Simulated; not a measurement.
# NaBeH3, PBE0: a self-consistent calculation at fixed positions

Program: an electronic-structure code (development build), plane waves with its own PAW datasets. The cell is strained, with displaced atoms. It was generated, and needn't be a real material.

## Input

Lengths are in Å, energies in eV and positions fractional. Keys for the starting density, mixing and convergence are left out.

```yaml
crystal:
  lattice:
    - [3.153712, -0.086131, 0.002483]
    - [-0.086131, 3.322346, 0.008514]
    - [0.002483, 0.008514, 3.273738]
  atoms:
    - { symbol: Na, position: [0.50087, 0.441484, 0.500504] }
    - { symbol: Be, position: [0.964511, 0.98957, 0.996928] }
    - { symbol: H, position: [0.016289, 0.974159, 0.510532] }
    - { symbol: H, position: [0.52999, 0.975704, 0.983023] }
    - { symbol: H, position: [0.984996, 0.446614, 0.945697] }
kpoints:
  mp_grid: { grid: [4, 4, 4], shift: [0, 0, 0] }
magnetization:
  spin_polarized: false
scf:
  occupations: { method: fermi_dirac, width: 0.056 }
hamiltonian:
  pseudopotentials: { kind: paw }
  xc: pbe0
basis:
  ecutwfc: 420
```

## Result

The hybrid ran on the mesh above. Its free energy and density were then corrected to a 6×5×6 mesh, by adding the change that a PBE run showed between the two meshes.

- Free energy: -1627.3958 eV per cell, -325.4792 eV per atom (its zero depends on the PAW datasets)
- Valence electrons: 14
- k-points at the start of the run: 36
- Spin: not polarised

Electrons near each atom are the smooth valence density's integral over a sphere (radii in Å: Na 1.40, Be 1.31, H 0.66). The spheres may overlap, only waves up to 11 Å⁻¹ are summed, and the values aren't ionic charges.

| Atom | Electrons |
|---|---|
| Na 1 | 8.53 |
| Be 2 | 2.37 |
| H 3 | 0.72 |
| H 4 | 0.77 |
| H 5 | 0.73 |

Long-wave Fourier components of the smooth valence density, as its integral over the cell times exp(-iG·r), in electrons:

| h k l | d, Å | Re | Im |
|---|---|---|---|
| 0 1 0 | 3.319 | -4.95 | -2.50 |
| 0 0 1 | 3.274 | -5.47 | 0.45 |
| 1 0 0 | 3.150 | -5.43 | 0.37 |
| 1 -1 0 | 2.348 | 5.11 | -1.82 |
| 0 1 1 | 2.337 | 5.22 | 1.80 |
| 0 1 -1 | 2.325 | 5.07 | 1.99 |
| 1 0 1 | 2.272 | 5.29 | 0.45 |
| 1 0 -1 | 2.268 | 5.35 | 0.13 |
| 1 1 0 | 2.227 | 4.93 | 1.90 |
| 1 -1 -1 | 1.910 | -6.06 | 2.49 |
| 1 -1 1 | 1.906 | -6.14 | 2.21 |
| 1 1 1 | 1.845 | -5.90 | -2.07 |
| 1 1 -1 | 1.837 | -5.97 | -1.81 |
| 0 2 0 | 1.659 | 4.28 | 3.48 |

This state isn't known to be the ground state.
